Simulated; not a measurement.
# Se2Au3Cl2O6, a composed functional: a self-consistent calculation at fixed positions

Program: an electronic-structure code (development build), plane waves with its own PAW datasets. The cell is a known structure type with other elements put in, at an estimated volume. It was generated, and needn't be a real material.

## Input

Lengths are in Å, energies in eV and positions fractional. Keys for the starting density, mixing and convergence are left out.

```yaml
crystal:
  lattice:
    - [4.550477, 3.166532, 0.0]
    - [4.550477, -3.166532, 0.0]
    - [2.671819, 0.0, -7.24695]
  atoms:
    - { symbol: Se, position: [0.84244, 0.84244, 0.73715] }
    - { symbol: Se, position: [0.15756, 0.15756, 0.26285] }
    - { symbol: Au, position: [0.0, 0.0, 0.0] }
    - { symbol: Au, position: [0.43034, 0.43034, 0.82039] }
    - { symbol: Au, position: [0.56966, 0.56966, 0.17961] }
    - { symbol: Cl, position: [0.28908, 0.28908, 0.62983] }
    - { symbol: Cl, position: [0.71092, 0.71092, 0.37017] }
    - { symbol: O, position: [0.72895, 0.11095, 0.8494] }
    - { symbol: O, position: [0.88905, 0.27105, 0.1506] }
    - { symbol: O, position: [0.27105, 0.88905, 0.1506] }
    - { symbol: O, position: [0.11095, 0.72895, 0.8494] }
    - { symbol: O, position: [0.3508, 0.3508, 0.1343] }
    - { symbol: O, position: [0.6492, 0.6492, 0.8657] }
kpoints:
  mp_grid: { grid: [4, 4, 3], shift: [0.5, 0.5, 0.0] }
magnetization:
  spin_polarized: false
scf:
  occupations: { method: fermi_dirac, width: 0.0139 }
  lower_state_search: "off"
hamiltonian:
  pseudopotentials: { kind: paw }
  xc: { exchange: r2scan, correlation: pbe }
basis:
  ecutwfc: 500
```

## Result

- Free energy: -56005.7200 eV per cell, -4308.1323 eV per atom (its zero depends on the PAW datasets)
- Energy extrapolated to zero smearing: -56005.7181 eV per cell
- Valence electrons: 139
- k-points at the start of the run: 16
- Spin: not polarised

Electrons near each atom are the smooth valence density's integral over a sphere (radii in Å: Se 1.40, Au 1.40, Cl 1.28, O 0.95). The spheres may overlap, only waves up to 11 Å⁻¹ are summed, and the values aren't ionic charges.

| Atom | Electrons |
|---|---|
| Se 1 | 16.38 |
| Se 2 | 16.38 |
| Au 3 | 18.38 |
| Au 4 | 18.23 |
| Au 5 | 18.23 |
| Cl 6 | 6.32 |
| Cl 7 | 6.32 |
| O 8 | 5.87 |
| O 9 | 5.87 |
| O 10 | 5.87 |
| O 11 | 5.87 |
| O 12 | 5.82 |
| O 13 | 5.82 |

Long-wave Fourier components of the smooth valence density, as its integral over the cell times exp(-iG·r), in electrons:

| h k l | d, Å | Re | Im |
|---|---|---|---|
| 0 0 1 | 7.247 | 41.9 | 0.00 |
| 0 1 0 | 5.087 | -0.39 | 0.00 |
| 1 0 0 | 5.087 | -0.39 | 0.00 |
| 0 1 1 | 4.637 | -8.09 | 0.00 |
| 1 0 1 | 4.637 | -8.09 | 0.00 |
| 1 1 1 | 4.405 | -19.8 | 0.00 |
| 1 1 0 | 4.269 | 22.3 | 0.00 |
| 0 1 -1 | 3.811 | 15.1 | 0.00 |
| 1 0 -1 | 3.811 | 15.1 | 0.00 |
| 0 0 2 | 3.623 | -34.6 | 0.00 |
| 1 1 2 | 3.404 | -5.23 | 0.00 |
| 0 1 2 | 3.289 | 6.93 | 0.00 |
| 1 0 2 | 3.289 | 6.93 | 0.00 |
| 1 1 -1 | 3.223 | 73.9 | 0.00 |

This state isn't known to be the ground state.
